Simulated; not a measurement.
# N2F6, PBE: a self-consistent calculation at fixed positions

Program: an electronic-structure code (development build), plane waves with its own PAW datasets. The cell is a known structure type with other elements put in, then strained and with its atoms displaced. It was generated, and needn't be a real material.

## Input

Lengths are in Å, energies in eV and positions fractional. Keys for the starting density, mixing and convergence are left out.

```yaml
crystal:
  lattice:
    - [4.707439, -0.026389, 0.020161]
    - [-2.376574, 4.268924, -0.042029]
    - [-2.343233, 1.398644, 4.279086]
  atoms:
    - { symbol: "N", position: [0.000692, 0.996411, 0.959153] }
    - { symbol: "N", position: [0.439861, 0.508866, 0.480981] }
    - { symbol: F, position: [0.867667, 0.746239, 0.748672] }
    - { symbol: F, position: [0.195131, 0.364835, 0.713734] }
    - { symbol: F, position: [0.690937, 0.154181, 0.765386] }
    - { symbol: F, position: [0.999568, 0.222678, 0.211795] }
    - { symbol: F, position: [0.782422, 0.643758, 0.246813] }
    - { symbol: F, position: [0.389137, 0.876723, 0.225335] }
kpoints:
  mp_grid: { grid: [5, 5, 4], shift: [0.5, 0.0, 0.5] }
magnetization:
  spin_polarized: false
scf:
  occupations: { method: fermi_dirac, width: 0.099 }
  lower_state_search: "off"
hamiltonian:
  pseudopotentials: { kind: paw }
  xc: pbe
basis:
  ecutwfc: 420
```

## Result

- Free energy: -5596.4982 eV per cell, -699.5623 eV per atom (its zero depends on the PAW datasets)
- Energy extrapolated to zero smearing: -5596.4948 eV per cell
- Valence electrons: 52
- k-points at the start of the run: 50
- Spin: not polarised

Electrons near each atom are the smooth valence density's integral over a sphere (radii in Å: N 1.02, F 0.96). The spheres may overlap, only waves up to 11 Å⁻¹ are summed, and the values aren't ionic charges.

| Atom | Electrons |
|---|---|
| N 1 | 4.23 |
| N 2 | 4.05 |
| F 3 | 6.51 |
| F 4 | 6.55 |
| F 5 | 6.54 |
| F 6 | 6.45 |
| F 7 | 6.49 |
| F 8 | 6.50 |

Long-wave Fourier components of the smooth valence density, as its integral over the cell times exp(-iG·r), in electrons:

| h k l | d, Å | Re | Im |
|---|---|---|---|
| 0 0 1 | 4.299 | 1.59 | 0.39 |
| 0 1 0 | 4.059 | 0.86 | -0.18 |
| 1 -1 -1 | 3.924 | -1.13 | -3.94 |
| 1 0 0 | 3.908 | 6.76 | 5.15 |
| 0 1 1 | 3.527 | 14.4 | -1.06 |
| 1 -1 0 | 3.506 | 6.50 | 5.29 |
| 1 0 -1 | 3.460 | 8.51 | 0.01 |
| 0 1 -1 | 2.589 | 1.28 | 0.60 |
| 1 0 1 | 2.535 | 2.62 | 3.74 |
| 1 -1 -2 | 2.526 | 0.51 | -2.17 |
| 1 -2 -1 | 2.441 | -8.65 | 0.15 |
| 1 1 0 | 2.418 | -4.47 | -1.99 |
| 2 -1 -1 | 2.354 | -10.2 | 0.83 |
| 1 -1 1 | 2.204 | -1.65 | 1.29 |

This state isn't known to be the ground state.
